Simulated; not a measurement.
# Ce2Cu2V6, PBE: a self-consistent calculation at fixed positions

Program: an electronic-structure code (development build), plane waves with its own PAW datasets. The cell is a known structure type with other elements put in, at an estimated volume. It was generated, and needn't be a real material.

## Input

Lengths are in Å, energies in eV and positions fractional. Keys for the starting density, mixing and convergence are left out.

```yaml
crystal:
  lattice:
    - [4.09088659, 4.09088659, 0.0]
    - [6.13632938, 2.04544279, -5.02476038]
    - [2.04544279, 6.13632938, -5.02476038]
  atoms:
    - { symbol: Ce, position: [0.273, 0.8635, 0.8635] }
    - { symbol: Ce, position: [0.773, 0.3635, 0.3635] }
    - { symbol: Cu, position: [0.0442, 0.4779, 0.4779] }
    - { symbol: Cu, position: [0.5442, 0.9779, 0.9779] }
    - { symbol: V, position: [0.0216, 0.3642, 0.8642] }
    - { symbol: V, position: [0.5216, 0.8642, 0.3642] }
    - { symbol: V, position: [0.0216, 0.8642, 0.3642] }
    - { symbol: V, position: [0.5216, 0.3642, 0.8642] }
    - { symbol: V, position: [0.0008, 0.7496, 0.7496] }
    - { symbol: V, position: [0.5008, 0.2496, 0.2496] }
kpoints:
  mp_grid: { grid: [5, 4, 4], shift: [0.5, 0.5, 0.5] }
magnetization:
  spin_polarized: true
scf:
  occupations: { method: fermi_dirac }
hamiltonian:
  pseudopotentials: { kind: paw }
  xc: pbe
basis:
  ecutwfc: 420
```

## Result

- Free energy: -43872.9714 eV per cell, -4387.2971 eV per atom (its zero depends on the PAW datasets)
- Energy extrapolated to zero smearing: -43872.6748 eV per cell
- Valence electrons: 140
- k-points at the start of the run: 26
- Spin: collinear, with every site's spin moment under 0.01 μB

Electrons near each atom are the smooth valence density's integral over a sphere (radii in Å: Ce 1.40, Cu 1.40, V 1.40). The spheres may overlap, only waves up to 11 Å⁻¹ are summed, and the values aren't ionic charges.

| Atom | Electrons |
|---|---|
| Ce 1 | 9.43 |
| Ce 2 | 9.43 |
| Cu 3 | 19.02 |
| Cu 4 | 19.02 |
| V 5 | 12.35 |
| V 6 | 12.35 |
| V 7 | 12.35 |
| V 8 | 12.35 |
| V 9 | 12.57 |
| V 10 | 12.57 |

Long-wave Fourier components of the smooth valence density, as its integral over the cell times exp(-iG·r), in electrons:

| h k l | d, Å | Re | Im |
|---|---|---|---|
| 0 1 1 | 5.025 | 14.5 | -17.6 |
| 1 2 1 | 3.789 | -23.1 | -14.2 |
| 1 0 1 | 3.789 | -23.1 | 14.2 |
| 1 1 0 | 3.789 | -23.1 | 14.2 |
| 1 1 2 | 3.789 | -23.1 | -14.2 |
| 0 1 -1 | 2.893 | 20.9 | 0.00 |
| 2 2 2 | 2.893 | 20.9 | 0.00 |
| 1 2 3 | 2.592 | -30.6 | 7.54 |
| 1 3 2 | 2.592 | -30.6 | 7.54 |
| 1 0 -1 | 2.592 | -30.6 | -7.54 |
| 1 -1 0 | 2.592 | -30.6 | -7.54 |
| 0 2 2 | 2.512 | 3.08 | 4.96 |
| 0 0 2 | 2.507 | 6.33 | 41.7 |
| 0 2 0 | 2.507 | 6.33 | 41.7 |

This state isn't known to be the ground state. An open f shell has many self-consistent states, and a run often ends in a higher one.
